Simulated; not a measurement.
# Mo2FeO8Cs, a composed functional: a self-consistent calculation at fixed positions

Program: an electronic-structure code (development build), plane waves with its own PAW datasets. The cell is a known structure type with other elements put in, at an estimated volume. It was generated, and needn't be a real material.

## Input

Lengths are in Å, energies in eV and positions fractional. Keys for the starting density, mixing and convergence are left out.

```yaml
crystal:
  lattice:
    - [5.57929731, 0.0, 0.0]
    - [-2.78964866, 4.83181784, 0.0]
    - [0.0, 0.0, 7.85949783]
  atoms:
    - { symbol: Mo, position: [0.6667, 0.3333, 0.28729] }
    - { symbol: Mo, position: [0.3333, 0.6667, 0.71271] }
    - { symbol: Fe, position: [0.0, 0.0, 0.5] }
    - { symbol: O, position: [0.6667, 0.3333, 0.0735] }
    - { symbol: O, position: [0.3333, 0.6667, 0.9265] }
    - { symbol: Cs, position: [0.0, 0.0, 0.0] }
    - { symbol: O, position: [0.1627, 0.8373, 0.6445] }
    - { symbol: O, position: [0.1627, 0.3254, 0.6445] }
    - { symbol: O, position: [0.6746, 0.8373, 0.6445] }
    - { symbol: O, position: [0.8373, 0.1627, 0.3555] }
    - { symbol: O, position: [0.3254, 0.1627, 0.3555] }
    - { symbol: O, position: [0.8373, 0.6746, 0.3555] }
kpoints:
  mp_grid: { grid: [4, 4, 3], shift: [0.0, 0.0, 0.5] }
magnetization:
  spin_polarized: false
scf:
  occupations: { method: fermi_dirac }
  lower_state_search: "off"
hamiltonian:
  pseudopotentials: { kind: paw }
  xc: { exchange: r2scan, correlation: pbesol }
basis:
  ecutwfc: 500
```

## Result

- Free energy: -24697.4628 eV per cell, -2058.1219 eV per atom (its zero depends on the PAW datasets)
- Energy extrapolated to zero smearing: -24697.3480 eV per cell
- Valence electrons: 101
- k-points at the start of the run: 17
- Spin: not polarised

Electrons near each atom are the smooth valence density's integral over a sphere (radii in Å: Mo 1.40, Fe 1.40, O 0.95, Cs 1.40). The spheres may overlap, only waves up to 11 Å⁻¹ are summed, and the values aren't ionic charges.

| Atom | Electrons |
|---|---|
| Mo 1 | 14.99 |
| Mo 2 | 14.99 |
| Fe 3 | 16.40 |
| O 4 | 5.83 |
| O 5 | 5.83 |
| Cs 6 | 6.69 |
| O 7 | 5.85 |
| O 8 | 5.85 |
| O 9 | 5.85 |
| O 10 | 5.85 |
| O 11 | 5.85 |
| O 12 | 5.85 |

Long-wave Fourier components of the smooth valence density, as its integral over the cell times exp(-iG·r), in electrons:

| h k l | d, Å | Re | Im |
|---|---|---|---|
| 0 0 1 | 7.859 | -24.3 | 0.00 |
| 0 1 0 | 4.832 | 9.69 | 0.00 |
| 1 0 0 | 4.832 | 9.69 | 0.00 |
| 1 -1 0 | 4.832 | 9.68 | 0.00 |
| 0 1 1 | 4.116 | -41.2 | 0.00 |
| 0 1 -1 | 4.116 | 12.7 | 0.00 |
| 1 0 1 | 4.116 | 12.7 | 0.00 |
| 1 0 -1 | 4.116 | -41.2 | 0.00 |
| 1 -1 1 | 4.116 | -41.2 | 0.00 |
| 1 -1 -1 | 4.116 | 12.6 | 0.00 |
| 0 0 2 | 3.930 | -0.56 | 0.00 |
| 0 1 2 | 3.049 | 23.9 | 0.00 |
| 0 1 -2 | 3.049 | 10.2 | 0.00 |
| 1 0 2 | 3.049 | 10.2 | 0.00 |

This state isn't known to be the ground state.
